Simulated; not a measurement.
# Ba8B4, a composed functional: a self-consistent calculation at fixed positions

Program: an electronic-structure code (development build), plane waves with its own PAW datasets. The cell is a slab in vacuum. It was generated, and needn't be a real material.

## Input

Lengths are in Å, energies in eV and positions fractional. Keys for the starting density, mixing and convergence are left out.

```yaml
crystal:
  lattice:
    - [5.483994, 0.0, 0.0]
    - [0.202682, -7.25451, 0.0]
    - [0.0, 0.0, 20.639804]
  atoms:
    - { symbol: Ba, position: [0.242979, 0.186051, 0.396934] }
    - { symbol: Ba, position: [0.738645, 0.34896, 0.15997] }
    - { symbol: Ba, position: [0.256197, 0.6791, 0.089231] }
    - { symbol: Ba, position: [0.743487, 0.863085, 0.326304] }
    - { symbol: Ba, position: [0.241232, 0.032756, 0.221115] }
    - { symbol: Ba, position: [0.731354, 0.508283, 0.465143] }
    - { symbol: Ba, position: [0.240589, 0.540645, 0.266559] }
    - { symbol: Ba, position: [0.729273, 0.979027, 0.028015] }
    - { symbol: B, position: [0.232541, 0.765065, 0.41444] }
    - { symbol: B, position: [0.738671, 0.789813, 0.172712] }
    - { symbol: B, position: [0.242985, 0.241591, 0.076765] }
    - { symbol: B, position: [0.746024, 0.283953, 0.317948] }
kpoints:
  mp_grid: { grid: [4, 3, 1], shift: [0.0, 0.5, 0.0] }
magnetization:
  spin_polarized: false
scf:
  occupations: { method: fermi_dirac }
  lower_state_search: "off"
hamiltonian:
  pseudopotentials: { kind: paw }
  xc: { exchange: { rpw86: 0.35, slater: 0.65 }, correlation: pbe }
basis:
  ecutwfc: 420
```

## Result

- Free energy: -47125.0891 eV per cell, -3927.0908 eV per atom (its zero depends on the PAW datasets)
- Energy extrapolated to zero smearing: -47124.8225 eV per cell
- Valence electrons: 92
- k-points at the start of the run: 7
- Spin: not polarised

Electrons near each atom are the smooth valence density's integral over a sphere (radii in Å: Ba 1.40, B 1.15). The spheres may overlap, only waves up to 11 Å⁻¹ are summed, and the values aren't ionic charges.

| Atom | Electrons |
|---|---|
| Ba 1 | 7.37 |
| Ba 2 | 7.37 |
| Ba 3 | 7.36 |
| Ba 4 | 7.38 |
| Ba 5 | 7.39 |
| Ba 6 | 7.31 |
| Ba 7 | 7.38 |
| Ba 8 | 7.33 |
| B 9 | 2.08 |
| B 10 | 2.14 |
| B 11 | 2.08 |
| B 12 | 2.14 |

Long-wave Fourier components of the smooth valence density, as its integral over the cell times exp(-iG·r), in electrons:

| h k l | d, Å | Re | Im |
|---|---|---|---|
| 0 0 1 | 20.640 | 2.28 | -59.3 |
| 0 0 2 | 10.320 | -3.88 | -0.88 |
| 0 1 0 | 7.255 | 0.83 | 1.21 |
| 0 0 3 | 6.880 | 1.26 | -14.2 |
| 0 1 1 | 6.844 | 7.56 | 2.38 |
| 0 1 -1 | 6.844 | 7.51 | 3.76 |
| 0 1 2 | 5.935 | 0.53 | 3.84 |
| 0 1 -2 | 5.935 | -2.25 | -1.48 |
| 1 0 0 | 5.482 | -1.45 | -0.34 |
| 1 0 1 | 5.298 | -5.32 | -0.02 |
| 1 0 -1 | 5.298 | 3.62 | -0.45 |
| 0 0 4 | 5.160 | 0.44 | -0.72 |
| 0 1 3 | 4.992 | 12.9 | 5.02 |
| 0 1 -3 | 4.992 | 13.7 | 2.68 |

This state isn't known to be the ground state.
